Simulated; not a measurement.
# Ir5Co2B6, LDA: a self-consistent calculation at fixed positions

Program: an electronic-structure code (development build), plane waves with its own PAW datasets. The cell is a known structure type with other elements put in, then strained and with its atoms displaced. It was generated, and needn't be a real material.

## Input

Lengths are in Å, energies in eV and positions fractional. Keys for the starting density, mixing and convergence are left out.

```yaml
crystal:
  lattice:
    - [2.360992, 4.052616, -0.009661]
    - [-2.284194, 4.008277, 0.022171]
    - [-0.073661, -2.676059, 6.930271]
  atoms:
    - { symbol: Ir, position: [0.404482, 0.41231, 0.23581] }
    - { symbol: Ir, position: [0.588761, 0.576217, 0.754257] }
    - { symbol: Ir, position: [0.000481, 0.99766, 0.98448] }
    - { symbol: Ir, position: [0.239947, 0.278456, 0.757442] }
    - { symbol: Ir, position: [0.72026, 0.770106, 0.244209] }
    - { symbol: Co, position: [0.117848, 0.124879, 0.356036] }
    - { symbol: Co, position: [0.882626, 0.887983, 0.626843] }
    - { symbol: B, position: [0.838386, 0.165962, 0.505264] }
    - { symbol: B, position: [0.507668, 0.846718, 0.505223] }
    - { symbol: B, position: [0.150656, 0.509405, 0.499463] }
    - { symbol: B, position: [0.168959, 0.8282, 0.496044] }
    - { symbol: B, position: [0.496863, 0.158301, 0.497056] }
    - { symbol: B, position: [0.84631, 0.482724, 0.508747] }
kpoints:
  mp_grid: { grid: [5, 5, 3], shift: [0.0, 0.5, 0.5] }
magnetization:
  spin_polarized: false
scf:
  occupations: { method: gaussian, width: 0.2111 }
  lower_state_search: "off"
hamiltonian:
  pseudopotentials: { kind: paw }
  xc: lda
basis:
  ecutwfc: 420
```

## Result

- Free energy: -69327.8771 eV per cell, -5332.9136 eV per atom (its zero depends on the PAW datasets)
- Energy extrapolated to zero smearing: -69327.7526 eV per cell
- Valence electrons: 137
- k-points at the start of the run: 38
- Spin: not polarised

Electrons near each atom are the smooth valence density's integral over a sphere (radii in Å: Ir 1.40, Co 1.39, B 1.15). The spheres may overlap, only waves up to 11 Å⁻¹ are summed, and the values aren't ionic charges.

| Atom | Electrons |
|---|---|
| Ir 1 | 16.02 |
| Ir 2 | 16.11 |
| Ir 3 | 15.63 |
| Ir 4 | 16.17 |
| Ir 5 | 16.15 |
| Co 6 | 18.83 |
| Co 7 | 19.40 |
| B 8 | 4.85 |
| B 9 | 4.60 |
| B 10 | 4.71 |
| B 11 | 4.59 |
| B 12 | 4.76 |
| B 13 | 4.63 |

Long-wave Fourier components of the smooth valence density, as its integral over the cell times exp(-iG·r), in electrons:

| h k l | d, Å | Re | Im |
|---|---|---|---|
| 0 0 1 | 6.934 | -18.2 | 0.59 |
| 1 0 0 | 3.975 | 11.5 | -0.66 |
| 1 1 -1 | 3.954 | 11.9 | -3.45 |
| 0 1 0 | 3.929 | 11.3 | -1.45 |
| 1 0 -1 | 3.794 | 0.46 | -4.56 |
| 1 1 0 | 3.762 | 1.16 | 1.31 |
| 0 1 -1 | 3.709 | -0.76 | 2.67 |
| 0 0 2 | 3.467 | -26.5 | 0.39 |
| 0 1 1 | 3.187 | -6.26 | -3.19 |
| 1 0 1 | 3.183 | -7.56 | 1.52 |
| 1 1 -2 | 3.180 | -6.14 | 1.56 |
| 1 0 -2 | 2.920 | 7.39 | -0.51 |
| 1 1 1 | 2.899 | 4.88 | 2.43 |
| 0 1 -2 | 2.861 | 7.17 | 0.62 |

This state isn't known to be the ground state.
